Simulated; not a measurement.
# Co2Ti2Ba3, a composed functional: a self-consistent calculation at fixed positions

Program: an electronic-structure code (development build), plane waves with its own PAW datasets. The cell is a known structure type with other elements put in, at an estimated volume. It was generated, and needn't be a real material.

## Input

Lengths are in Å, energies in eV and positions fractional. Keys for the starting density, mixing and convergence are left out.

```yaml
crystal:
  lattice:
    - [0.0, 0.0, 4.96380342]
    - [4.36017459, 0.0, 0.0]
    - [2.1800868, 9.79188423, -2.48190121]
  atoms:
    - { symbol: Co, position: [0.4378, 0.0622, 0.8756] }
    - { symbol: Co, position: [0.5622, 0.9378, 0.1244] }
    - { symbol: Ti, position: [0.3629, 0.6371, 0.7258] }
    - { symbol: Ti, position: [0.6371, 0.3629, 0.2742] }
    - { symbol: Ba, position: [0.0, 0.5, 0.0] }
    - { symbol: Ba, position: [0.1829, 0.8171, 0.3658] }
    - { symbol: Ba, position: [0.8171, 0.1829, 0.6342] }
kpoints:
  mp_grid: { grid: [2, 3, 1], shift: [0, 0, 0] }
magnetization:
  spin_polarized: false
scf:
  occupations: { method: fermi_dirac }
hamiltonian:
  pseudopotentials: { kind: paw }
  xc:
    exchange: pbe
    correlation: pbe
    exx: { coeff: 0.197, omega: 0.222 }
basis:
  ecutwfc: 420
```

## Result

The hybrid ran on the mesh above. Its free energy and density were then corrected to a 4×4×2 mesh, by adding the change that a PBE run showed between the two meshes.

- Free energy: -33100.3688 eV per cell, -4728.6241 eV per atom (its zero depends on the PAW datasets)
- Valence electrons: 88
- k-points at the start of the run: 4
- Spin: not polarised

Electrons near each atom are the smooth valence density's integral over a sphere (radii in Å: Co 1.39, Ti 1.40, Ba 1.40). The spheres may overlap, only waves up to 11 Å⁻¹ are summed, and the values aren't ionic charges.

| Atom | Electrons |
|---|---|
| Co 1 | 16.44 |
| Co 2 | 16.44 |
| Ti 3 | 10.60 |
| Ti 4 | 10.60 |
| Ba 5 | 7.35 |
| Ba 6 | 7.42 |
| Ba 7 | 7.42 |

Long-wave Fourier components of the smooth valence density, as its integral over the cell times exp(-iG·r), in electrons:

| h k l | d, Å | Re | Im |
|---|---|---|---|
| 0 0 1 | 9.792 | 17.1 | 0.00 |
| 0 0 2 | 4.896 | -13.5 | 0.00 |
| 1 0 0 | 4.812 | -28.9 | 0.00 |
| 1 0 -1 | 4.812 | -28.9 | 0.00 |
| 0 1 0 | 4.256 | 14.2 | 0.00 |
| 0 1 1 | 4.256 | 14.2 | 0.00 |
| 1 0 1 | 3.951 | -0.95 | 0.00 |
| 1 0 -2 | 3.951 | -0.97 | 0.00 |
| 0 1 2 | 3.626 | 11.1 | 0.00 |
| 0 1 -1 | 3.626 | 11.1 | 0.00 |
| 1 1 0 | 3.276 | -7.24 | 0.00 |
| 1 -1 -1 | 3.276 | -7.21 | 0.00 |
| 0 0 3 | 3.264 | -1.46 | 0.00 |
| 1 1 1 | 3.107 | -28.8 | 0.00 |

This state isn't known to be the ground state.
